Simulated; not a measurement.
# Mg4Ni3CoGe4, LDA: a self-consistent calculation at fixed positions

Program: an electronic-structure code (development build), plane waves with its own PAW datasets. The cell is a crystal's, with a point defect. It was generated, and needn't be a real material.

## Input

Lengths are in Å, energies in eV and positions fractional. Keys for the starting density, mixing and convergence are left out.

```yaml
crystal:
  lattice:
    - [6.487426, 0.047458, 0.015126]
    - [0.029846, 3.973944, 0.015111]
    - [0.01622, 0.025767, 6.878257]
  atoms:
    - { symbol: Mg, position: [0.005989, 0.252873, 0.688627] }
    - { symbol: Mg, position: [0.505785, 0.749541, 0.189303] }
    - { symbol: Mg, position: [0.496109, 0.248638, 0.817377] }
    - { symbol: Mg, position: [0.997997, 0.748844, 0.312564] }
    - { symbol: Ni, position: [0.34883, 0.242248, 0.445597] }
    - { symbol: Co, position: [0.163371, 0.748883, 0.951899] }
    - { symbol: Ni, position: [0.846206, 0.254607, 0.05476] }
    - { symbol: Ni, position: [0.658152, 0.762092, 0.556125] }
    - { symbol: Ge, position: [0.21467, 0.253181, 0.117845] }
    - { symbol: Ge, position: [0.289195, 0.752149, 0.620905] }
    - { symbol: Ge, position: [0.712632, 0.258457, 0.378178] }
    - { symbol: Ge, position: [0.791531, 0.748351, 0.884918] }
kpoints:
  mp_grid: { grid: [3, 5, 3], shift: [0.0, 0.0, 0.0] }
magnetization:
  spin_polarized: false
scf:
  occupations: { method: fermi_dirac }
  lower_state_search: "off"
hamiltonian:
  pseudopotentials: { kind: paw }
  xc: lda
basis:
  ecutwfc: 420
```

## Result

- Free energy: -46857.0333 eV per cell, -3904.7528 eV per atom (its zero depends on the PAW datasets)
- Energy extrapolated to zero smearing: -46856.9515 eV per cell
- Valence electrons: 167
- k-points at the start of the run: 23
- Spin: not polarised

Electrons near each atom are the smooth valence density's integral over a sphere (radii in Å: Mg 1.40, Ni 1.38, Co 1.39, Ge 1.40). The spheres may overlap, only waves up to 11 Å⁻¹ are summed, and the values aren't ionic charges.

| Atom | Electrons |
|---|---|
| Mg 1 | 9.05 |
| Mg 2 | 9.08 |
| Mg 3 | 9.05 |
| Mg 4 | 9.06 |
| Ni 5 | 17.90 |
| Co 6 | 16.95 |
| Ni 7 | 17.93 |
| Ni 8 | 17.88 |
| Ge 9 | 13.33 |
| Ge 10 | 13.29 |
| Ge 11 | 13.31 |
| Ge 12 | 13.29 |

Long-wave Fourier components of the smooth valence density, as its integral over the cell times exp(-iG·r), in electrons:

| h k l | d, Å | Re | Im |
|---|---|---|---|
| 0 0 1 | 6.878 | 0.07 | -1.14 |
| 1 0 0 | 6.487 | -1.20 | 0.51 |
| 1 0 1 | 4.730 | 28.8 | -0.32 |
| 1 0 -1 | 4.708 | 27.5 | 0.30 |
| 0 1 0 | 3.974 | 0.42 | -0.98 |
| 0 1 1 | 3.452 | -21.4 | -0.12 |
| 0 0 2 | 3.439 | 26.6 | -1.28 |
| 0 1 -1 | 3.429 | 17.3 | -1.75 |
| 1 1 0 | 3.411 | -2.76 | -0.92 |
| 1 -1 0 | 3.366 | -0.26 | -0.06 |
| 2 0 0 | 3.243 | -28.1 | 2.41 |
| 1 1 1 | 3.067 | 15.3 | -1.97 |
| 1 1 -1 | 3.045 | 15.0 | 0.04 |
| 1 0 2 | 3.044 | -10.3 | -1.15 |

This state isn't known to be the ground state.
